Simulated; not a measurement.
# Mn2Ti4O8, PBE: a self-consistent calculation at fixed positions

Program: an electronic-structure code (development build), plane waves with its own PAW datasets. The cell is a known structure type with other elements put in, then strained and with its atoms displaced. It was generated, and needn't be a real material.

## Input

Lengths are in Å, energies in eV and positions fractional. Keys for the starting density, mixing and convergence are left out.

```yaml
crystal:
  lattice:
    - [-0.001303, 4.241121, 4.338475]
    - [4.351929, 0.08718, 4.249992]
    - [4.463466, 4.264176, -0.024357]
  atoms:
    - { symbol: Mn, position: [0.004136, 0.990534, 0.002284] }
    - { symbol: Mn, position: [0.247458, 0.244103, 0.260534] }
    - { symbol: Ti, position: [0.629323, 0.623478, 0.624254] }
    - { symbol: Ti, position: [0.108245, 0.622665, 0.621911] }
    - { symbol: Ti, position: [0.638559, 0.61699, 0.109905] }
    - { symbol: Ti, position: [0.627062, 0.121861, 0.633176] }
    - { symbol: O, position: [0.387643, 0.403668, 0.372644] }
    - { symbol: O, position: [0.410372, 0.861457, 0.867437] }
    - { symbol: O, position: [0.377237, 0.413114, 0.817272] }
    - { symbol: O, position: [0.877693, 0.413323, 0.857021] }
    - { symbol: O, position: [0.840286, 0.373511, 0.396351] }
    - { symbol: O, position: [0.877247, 0.849244, 0.86056] }
    - { symbol: O, position: [0.392347, 0.822011, 0.385501] }
    - { symbol: O, position: [0.856671, 0.867562, 0.41457] }
kpoints:
  mp_grid: { grid: [4, 4, 4], shift: [0.0, 0.0, 0.5] }
magnetization:
  spin_polarized: false
scf:
  occupations: { method: fermi_dirac }
  lower_state_search: "off"
hamiltonian:
  pseudopotentials: { kind: paw }
  xc: pbe
basis:
  ecutwfc: 420
```

## Result

- Free energy: -22344.9323 eV per cell, -1596.0666 eV per atom (its zero depends on the PAW datasets)
- Energy extrapolated to zero smearing: -22344.5707 eV per cell
- Valence electrons: 126
- k-points at the start of the run: 32
- Spin: not polarised

Electrons near each atom are the smooth valence density's integral over a sphere (radii in Å: Mn 1.40, Ti 1.40, O 0.95). The spheres may overlap, only waves up to 11 Å⁻¹ are summed, and the values aren't ionic charges.

| Atom | Electrons |
|---|---|
| Mn 1 | 14.45 |
| Mn 2 | 14.34 |
| Ti 3 | 11.51 |
| Ti 4 | 11.85 |
| Ti 5 | 11.58 |
| Ti 6 | 11.51 |
| O 7 | 5.72 |
| O 8 | 5.73 |
| O 9 | 5.73 |
| O 10 | 5.79 |
| O 11 | 5.73 |
| O 12 | 5.74 |
| O 13 | 5.71 |
| O 14 | 5.75 |

Long-wave Fourier components of the smooth valence density, as its integral over the cell times exp(-iG·r), in electrons:

| h k l | d, Å | Re | Im |
|---|---|---|---|
| 0 0 1 | 5.030 | -4.98 | 5.35 |
| 1 1 1 | 4.997 | -3.86 | -6.03 |
| 1 0 0 | 4.996 | -1.82 | 4.78 |
| 0 1 0 | 4.862 | -5.48 | 5.98 |
| 0 1 1 | 4.406 | -0.79 | 0.90 |
| 1 1 0 | 4.305 | -0.26 | -0.27 |
| 1 0 1 | 4.208 | -1.00 | 0.38 |
| 1 0 -1 | 3.120 | 22.4 | -0.56 |
| 1 1 2 | 3.083 | 22.1 | -2.54 |
| 1 2 1 | 3.040 | 22.4 | 2.55 |
| 2 1 1 | 3.033 | 21.9 | -1.64 |
| 1 -1 0 | 3.004 | 21.4 | -0.42 |
| 0 1 -1 | 2.986 | 22.1 | 2.98 |
| 0 1 2 | 2.675 | 17.4 | 20.2 |

This state isn't known to be the ground state.
